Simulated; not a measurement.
# F6KRb2Bi, r2SCAN: a self-consistent calculation at fixed positions

Program: an electronic-structure code (development build), plane waves with its own PAW datasets. The cell matches entry 1525837 of the Crystallography Open Database, at 0.996 times its volume per atom.

## Input

Lengths are in Å, energies in eV and positions fractional. Keys for the starting density, mixing and convergence are left out.

```yaml
crystal:
  lattice:
    - [0.0, 4.677471, 4.677471]
    - [4.677471, 0.0, 4.677471]
    - [4.677471, 4.677471, 0.0]
  atoms:
    - { symbol: F, position: [0.765, 0.235, 0.235] }
    - { symbol: F, position: [0.235, 0.765, 0.235] }
    - { symbol: F, position: [0.235, 0.765, 0.765] }
    - { symbol: F, position: [0.765, 0.235, 0.765] }
    - { symbol: F, position: [0.235, 0.235, 0.765] }
    - { symbol: F, position: [0.765, 0.765, 0.235] }
    - { symbol: K, position: [0.5, 0.5, 0.5] }
    - { symbol: Rb, position: [0.25, 0.25, 0.25] }
    - { symbol: Rb, position: [0.75, 0.75, 0.75] }
    - { symbol: Bi, position: [0.0, 0.0, 0.0] }
kpoints:
  mp_grid: { grid: [4, 4, 4], shift: [0.0, 0.0, 0.0] }
magnetization:
  spin_polarized: false
scf:
  occupations: { method: fermi_dirac, width: 0.0186 }
  lower_state_search: "off"
hamiltonian:
  pseudopotentials: { kind: paw }
  xc: r2scan
total_charge: -1
basis:
  ecutwfc: 500
```

## Result

- Free energy: -25369.9048 eV per cell, -2536.9905 eV per atom (its zero depends on the PAW datasets)
- Energy extrapolated to zero smearing: -25369.9027 eV per cell
- Valence electrons: 85
- k-points at the start of the run: 8
- Spin: not polarised

Electrons near each atom are the smooth valence density's integral over a sphere (radii in Å: F 0.96, K 1.40, Rb 1.40, Bi 1.40). The spheres may overlap, only waves up to 11 Å⁻¹ are summed, and the values aren't ionic charges.

| Atom | Electrons |
|---|---|
| F 1 | 6.74 |
| F 2 | 6.74 |
| F 3 | 6.74 |
| F 4 | 6.74 |
| F 5 | 6.74 |
| F 6 | 6.74 |
| K 7 | 7.97 |
| Rb 8 | 7.46 |
| Rb 9 | 7.46 |
| Bi 10 | 12.86 |

Long-wave Fourier components of the smooth valence density, as its integral over the cell times exp(-iG·r), in electrons:

| h k l | d, Å | Re | Im |
|---|---|---|---|
| 0 0 1 | 5.401 | 8.20 | 0.00 |
| 0 1 0 | 5.401 | 8.20 | 0.00 |
| 1 0 0 | 5.401 | 8.20 | 0.00 |
| 1 1 1 | 5.401 | 8.20 | 0.00 |
| 0 1 1 | 4.678 | 18.5 | 0.00 |
| 1 0 1 | 4.678 | 18.5 | 0.00 |
| 1 1 0 | 4.678 | 18.5 | 0.00 |
| 1 2 1 | 3.308 | 12.2 | 0.00 |
| 2 1 1 | 3.308 | 12.2 | 0.00 |
| 0 1 -1 | 3.308 | 12.2 | 0.00 |
| 1 0 -1 | 3.308 | 12.2 | 0.00 |
| 1 1 2 | 3.308 | 12.2 | 0.00 |
| 1 -1 0 | 3.308 | 12.2 | 0.00 |
| 0 1 2 | 2.821 | 1.62 | 0.00 |

This state isn't known to be the ground state.
